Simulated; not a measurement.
# S6P2Ag2, a composed functional: a self-consistent calculation at fixed positions

Program: an electronic-structure code (development build), plane waves with its own PAW datasets. The cell is a known structure type with other elements put in, at an estimated volume. It was generated, and needn't be a real material.

## Input

Lengths are in Å, energies in eV and positions fractional. Keys for the starting density, mixing and convergence are left out.

```yaml
crystal:
  lattice:
    - [0.0, 6.622958, 0.0]
    - [3.81118, -3.311479, 4.333463]
    - [3.81118, 3.311479, -4.333463]
  atoms:
    - { symbol: S, position: [0.5, 0.3051, 0.3051] }
    - { symbol: S, position: [0.5, 0.6949, 0.6949] }
    - { symbol: P, position: [0.3372, 0.3372, 0.6628] }
    - { symbol: P, position: [0.6628, 0.6628, 0.3372] }
    - { symbol: Ag, position: [0.0, 0.7351, 0.7351] }
    - { symbol: Ag, position: [0.0, 0.2649, 0.2649] }
    - { symbol: S, position: [0.4647, 0.222, 0.778] }
    - { symbol: S, position: [0.9793, 0.222, 0.778] }
    - { symbol: S, position: [0.5353, 0.778, 0.222] }
    - { symbol: S, position: [0.0207, 0.778, 0.222] }
kpoints:
  mp_grid: { grid: [4, 3, 3], shift: [0.0, 0.0, 0.0] }
magnetization:
  spin_polarized: false
scf:
  occupations: { method: fermi_dirac, width: 0.0162 }
  lower_state_search: "off"
hamiltonian:
  pseudopotentials: { kind: paw }
  xc: { exchange: { slater: 0.36, rpw86: 0.64 }, correlation: pbe }
basis:
  ecutwfc: 420
```

## Result

- Free energy: -21960.8894 eV per cell, -2196.0889 eV per atom (its zero depends on the PAW datasets)
- Energy extrapolated to zero smearing: -21960.8881 eV per cell
- Valence electrons: 84
- k-points at the start of the run: 14
- Spin: not polarised

Electrons near each atom are the smooth valence density's integral over a sphere (radii in Å: S 1.32, P 1.39, Ag 1.40). The spheres may overlap, only waves up to 11 Å⁻¹ are summed, and the values aren't ionic charges.

| Atom | Electrons |
|---|---|
| S 1 | 5.65 |
| S 2 | 5.65 |
| P 3 | 6.19 |
| P 4 | 6.19 |
| Ag 5 | 17.68 |
| Ag 6 | 17.68 |
| S 7 | 5.52 |
| S 8 | 5.52 |
| S 9 | 5.52 |
| S 10 | 5.52 |

Long-wave Fourier components of the smooth valence density, as the integral over the cell of the density times exp(-iG·r), in electrons:

| h k l | d, Å | Re | Im |
|---|---|---|---|
| 0 1 0 | 5.724 | -6.80 | 0.00 |
| 0 0 1 | 5.724 | -6.80 | 0.00 |
| 1 0 0 | 5.262 | 20.3 | 0.00 |
| 1 -1 1 | 5.262 | 20.3 | 0.00 |
| 1 0 1 | 4.999 | 7.54 | 0.00 |
| 1 -1 0 | 4.999 | 7.54 | 0.00 |
| 0 1 -1 | 4.333 | 20.8 | 0.00 |
| 0 1 1 | 3.811 | -14.6 | 0.00 |
| 2 -1 1 | 3.312 | 24.4 | 0.00 |
| 1 -2 1 | 3.275 | -2.83 | 0.00 |
| 1 0 -1 | 3.275 | -2.83 | 0.00 |
| 1 1 0 | 3.275 | -2.83 | 0.00 |
| 1 -1 2 | 3.275 | -2.83 | 0.00 |
| 1 -2 0 | 3.087 | -22.9 | 0.00 |

This state isn't known to be the ground state.
